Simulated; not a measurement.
# Au4I4, r2SCAN +U: a self-consistent calculation at fixed positions

Program: an electronic-structure code (development build), plane waves with its own PAW datasets. The cell is strained, with displaced atoms. It was generated, and needn't be a real material.

## Input

Lengths are in Å, energies in eV and positions fractional. Keys for the starting density, mixing and convergence are left out.

```yaml
crystal:
  lattice:
    - [4.253824, 0.022221, -0.079197]
    - [0.022221, 4.365187, 0.122165]
    - [-0.24997, 0.385591, 14.062302]
  atoms:
    - { symbol: Au, position: [0.002107, 0.013813, 0.016716] }
    - { symbol: Au, position: [0.579811, 0.980325, 0.491172] }
    - { symbol: Au, position: [0.529091, 0.528041, 0.007589] }
    - { symbol: Au, position: [0.975438, 0.525148, 0.504489] }
    - { symbol: I, position: [0.213529, 0.261787, 0.143559] }
    - { symbol: I, position: [0.27313, 0.262416, 0.641914] }
    - { symbol: I, position: [0.734662, 0.740791, 0.337679] }
    - { symbol: I, position: [0.691643, 0.735683, 0.856354] }
kpoints:
  mp_grid: { grid: [4, 4, 2], shift: [0.5, 0.0, 0.0] }
magnetization:
  spin_polarized: false
scf:
  occupations: { method: fermi_dirac, width: 0.0989 }
  lower_state_search: "off"
hamiltonian:
  pseudopotentials: { kind: paw }
  xc: r2scan
  hubbard:
    projectors: all-electron-ortho-atomic
    sites: [{ species: Au, l: d, u_eff: 4.04 }]
basis:
  ecutwfc: 500
```

## Result

- Free energy: -82763.8192 eV per cell, -10345.4774 eV per atom (its zero depends on the PAW datasets)
- Energy extrapolated to zero smearing: -82763.8192 eV per cell
- Valence electrons: 144
- k-points at the start of the run: 16
- Spin: not polarised

Electrons near each atom are the smooth valence density's integral over a sphere (radii in Å: Au 1.40, I 1.40). The spheres may overlap, only waves up to 11 Å⁻¹ are summed, and the values aren't ionic charges.

| Atom | Electrons |
|---|---|
| Au 1 | 18.03 |
| Au 2 | 17.88 |
| Au 3 | 18.03 |
| Au 4 | 18.00 |
| I 5 | 15.33 |
| I 6 | 15.12 |
| I 7 | 15.14 |
| I 8 | 15.19 |

Eigenvalues of the Hubbard occupation matrices (for one spin):

- Au 1 5d: 0.94 0.99 0.99 0.99 1.00
- Au 2 5d: 0.95 0.99 1.00 1.00 1.00
- Au 3 5d: 0.94 0.99 0.99 0.99 1.00
- Au 4 5d: 0.94 0.98 0.99 1.00 1.00

Long-wave Fourier components of the smooth valence density, as its integral over the cell times exp(-iG·r), in electrons:

| h k l | d, Å | Re | Im |
|---|---|---|---|
| 0 0 1 | 14.039 | 1.37 | -4.53 |
| 0 0 2 | 7.019 | 51.3 | -5.54 |
| 0 0 3 | 4.680 | 0.39 | -3.30 |
| 0 1 0 | 4.360 | -3.63 | 5.53 |
| 1 0 0 | 4.252 | -2.85 | 11.4 |
| 0 1 1 | 4.231 | 0.58 | -3.94 |
| 1 0 -1 | 4.111 | -2.66 | 0.06 |
| 0 1 -1 | 4.100 | -1.03 | 0.87 |
| 1 0 1 | 4.028 | 1.21 | -11.6 |
| 0 1 2 | 3.800 | -44.8 | 3.06 |
| 1 0 -2 | 3.697 | 46.9 | 18.0 |
| 0 1 -2 | 3.615 | 45.0 | 1.41 |
| 1 0 2 | 3.579 | -40.4 | -1.50 |
| 0 0 4 | 3.510 | 13.5 | -11.2 |

This state isn't known to be the ground state.
